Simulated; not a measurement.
# Au4Mg2Ga2Ni, r2SCAN: a self-consistent calculation at fixed positions

Program: an electronic-structure code (development build), plane waves with its own PAW datasets. The cell is a crystal's, with a point defect. It was generated, and needn't be a real material.

## Input

Lengths are in Å, energies in eV and positions fractional. Keys for the starting density, mixing and convergence are left out.

```yaml
crystal:
  lattice:
    - [2.234685, 3.993935, 0.010312]
    - [-2.16816, 3.955527, -0.042602]
    - [0.102663, -0.036171, 8.644353]
  atoms:
    - { symbol: Au, position: [0.353086, 0.28751, 0.073194] }
    - { symbol: Au, position: [0.65369, 0.630131, 0.596425] }
    - { symbol: Au, position: [0.352482, 0.331179, 0.402998] }
    - { symbol: Au, position: [0.630212, 0.699383, 0.911979] }
    - { symbol: Mg, position: [0.660094, 0.701055, 0.234657] }
    - { symbol: Mg, position: [0.325031, 0.351887, 0.763933] }
    - { symbol: Ga, position: [0.979829, 0.014355, 0.988372] }
    - { symbol: Ga, position: [0.002928, 0.006745, 0.502033] }
    - { symbol: Ni, position: [0.133206, 0.960329, 0.287689] }
kpoints:
  mp_grid: { grid: [5, 5, 2], shift: [0.5, 0.0, 0.0] }
magnetization:
  spin_polarized: false
scf:
  occupations: { method: fermi_dirac }
  lower_state_search: "off"
hamiltonian:
  pseudopotentials: { kind: paw }
  xc: r2scan
basis:
  ecutwfc: 500
```

## Result

- Free energy: -69933.2802 eV per cell, -7770.3645 eV per atom (its zero depends on the PAW datasets)
- Energy extrapolated to zero smearing: -69933.2481 eV per cell
- Valence electrons: 140
- k-points at the start of the run: 26
- Spin: not polarised

Electrons near each atom are the smooth valence density's integral over a sphere (radii in Å: Au 1.40, Mg 1.40, Ga 1.40, Ni 1.38). The spheres may overlap, only waves up to 11 Å⁻¹ are summed, and the values aren't ionic charges.

| Atom | Electrons |
|---|---|
| Au 1 | 18.05 |
| Au 2 | 17.96 |
| Au 3 | 17.98 |
| Au 4 | 18.06 |
| Mg 5 | 9.30 |
| Mg 6 | 8.90 |
| Ga 7 | 12.13 |
| Ga 8 | 12.73 |
| Ni 9 | 18.23 |

Long-wave Fourier components of the smooth valence density, as its integral over the cell times exp(-iG·r), in electrons:

| h k l | d, Å | Re | Im |
|---|---|---|---|
| 0 0 1 | 8.642 | -0.51 | -14.4 |
| 0 0 2 | 4.321 | 17.3 | 9.84 |
| 1 1 0 | 3.974 | 0.08 | -10.2 |
| 1 0 0 | 3.879 | -11.9 | -11.1 |
| 0 1 0 | 3.823 | 3.93 | 1.29 |
| 1 1 -1 | 3.623 | -14.9 | 10.6 |
| 1 1 1 | 3.599 | -5.28 | -4.74 |
| 1 0 1 | 3.562 | -25.2 | -6.55 |
| 0 1 -1 | 3.529 | 10.2 | 17.1 |
| 1 0 -1 | 3.517 | 14.4 | 11.5 |
| 0 1 1 | 3.464 | -5.14 | -17.9 |
| 1 1 -2 | 2.938 | 8.96 | 0.81 |
| 1 1 2 | 2.913 | 2.84 | 11.5 |
| 1 0 2 | 2.911 | 13.6 | 12.1 |

This state isn't known to be the ground state.
